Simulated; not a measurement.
# Al15, a composed functional: a self-consistent calculation at fixed positions

Program: an electronic-structure code (development build), plane waves with its own PAW datasets. The cell is a known structure type with other elements put in, then strained and with its atoms displaced. It was generated, and needn't be a real material.

## Input

Lengths are in Å, energies in eV and positions fractional. Keys for the starting density, mixing and convergence are left out.

```yaml
crystal:
  lattice:
    - [5.256129, -0.012734, -0.062249]
    - [-2.404511, 8.672915, -0.100568]
    - [-1.007068, -0.262296, 5.038734]
  atoms:
    - { symbol: Al, position: [0.719791, 0.370391, 0.179051] }
    - { symbol: Al, position: [0.265321, 0.631994, 0.805011] }
    - { symbol: Al, position: [0.990629, 0.999911, 0.995746] }
    - { symbol: Al, position: [0.901128, 0.127785, 0.495346] }
    - { symbol: Al, position: [0.109407, 0.87422, 0.521017] }
    - { symbol: Al, position: [0.858418, 0.404935, 0.688844] }
    - { symbol: Al, position: [0.141509, 0.60687, 0.295988] }
    - { symbol: Al, position: [0.171713, 0.321257, 0.052719] }
    - { symbol: Al, position: [0.836145, 0.677739, 0.942743] }
    - { symbol: Al, position: [0.528147, 0.120512, 0.841409] }
    - { symbol: Al, position: [0.466342, 0.874272, 0.161877] }
    - { symbol: Al, position: [0.383147, 0.133216, 0.322745] }
    - { symbol: Al, position: [0.607554, 0.864829, 0.672224] }
    - { symbol: Al, position: [0.341231, 0.375629, 0.578156] }
    - { symbol: Al, position: [0.673648, 0.631621, 0.431555] }
kpoints:
  mp_grid: { grid: [4, 2, 4], shift: [0.0, 0.5, 0.0] }
magnetization:
  spin_polarized: false
scf:
  occupations: { method: cold, width: 0.0841 }
  lower_state_search: "off"
hamiltonian:
  pseudopotentials: { kind: paw }
  xc: { exchange: r2scan, correlation: pbesol }
basis:
  ecutwfc: 500
```

## Result

- Free energy: -8131.9336 eV per cell, -542.1289 eV per atom (its zero depends on the PAW datasets)
- Energy extrapolated to zero smearing: -8131.9355 eV per cell
- Valence electrons: 45
- k-points at the start of the run: 16
- Spin: not polarised

Electrons near each atom are the smooth valence density's integral over a sphere (radii in Å: Al 1.40). The spheres may overlap, only waves up to 11 Å⁻¹ are summed, and the values aren't ionic charges.

| Atom | Electrons |
|---|---|
| Al 1 | 2.33 |
| Al 2 | 2.40 |
| Al 3 | 2.36 |
| Al 4 | 2.15 |
| Al 5 | 2.21 |
| Al 6 | 2.43 |
| Al 7 | 2.44 |
| Al 8 | 2.28 |
| Al 9 | 2.35 |
| Al 10 | 2.19 |
| Al 11 | 2.20 |
| Al 12 | 2.53 |
| Al 13 | 2.59 |
| Al 14 | 2.29 |
| Al 15 | 2.33 |

Long-wave Fourier components of the smooth valence density, as its integral over the cell times exp(-iG·r), in electrons:

| h k l | d, Å | Re | Im |
|---|---|---|---|
| 0 1 0 | 8.648 | -0.18 | 0.32 |
| 0 0 1 | 5.022 | -1.11 | 0.34 |
| 1 0 0 | 4.941 | 0.08 | -0.11 |
| 1 -1 0 | 4.917 | -1.02 | -0.29 |
| 0 1 -1 | 4.476 | 1.05 | -0.14 |
| 0 2 0 | 4.324 | -0.15 | -0.07 |
| 0 1 1 | 4.221 | -0.40 | -0.15 |
| 1 0 -1 | 3.981 | 1.61 | -0.13 |
| 1 -1 -1 | 3.875 | 0.87 | -0.01 |
| 1 1 0 | 3.855 | -1.42 | 0.03 |
| 1 -2 0 | 3.820 | 1.17 | 0.53 |
| 1 1 -1 | 3.404 | -0.11 | 0.20 |
| 0 2 -1 | 3.392 | 0.39 | -0.18 |
| 1 -1 1 | 3.237 | -1.49 | 0.00 |

This state isn't known to be the ground state.
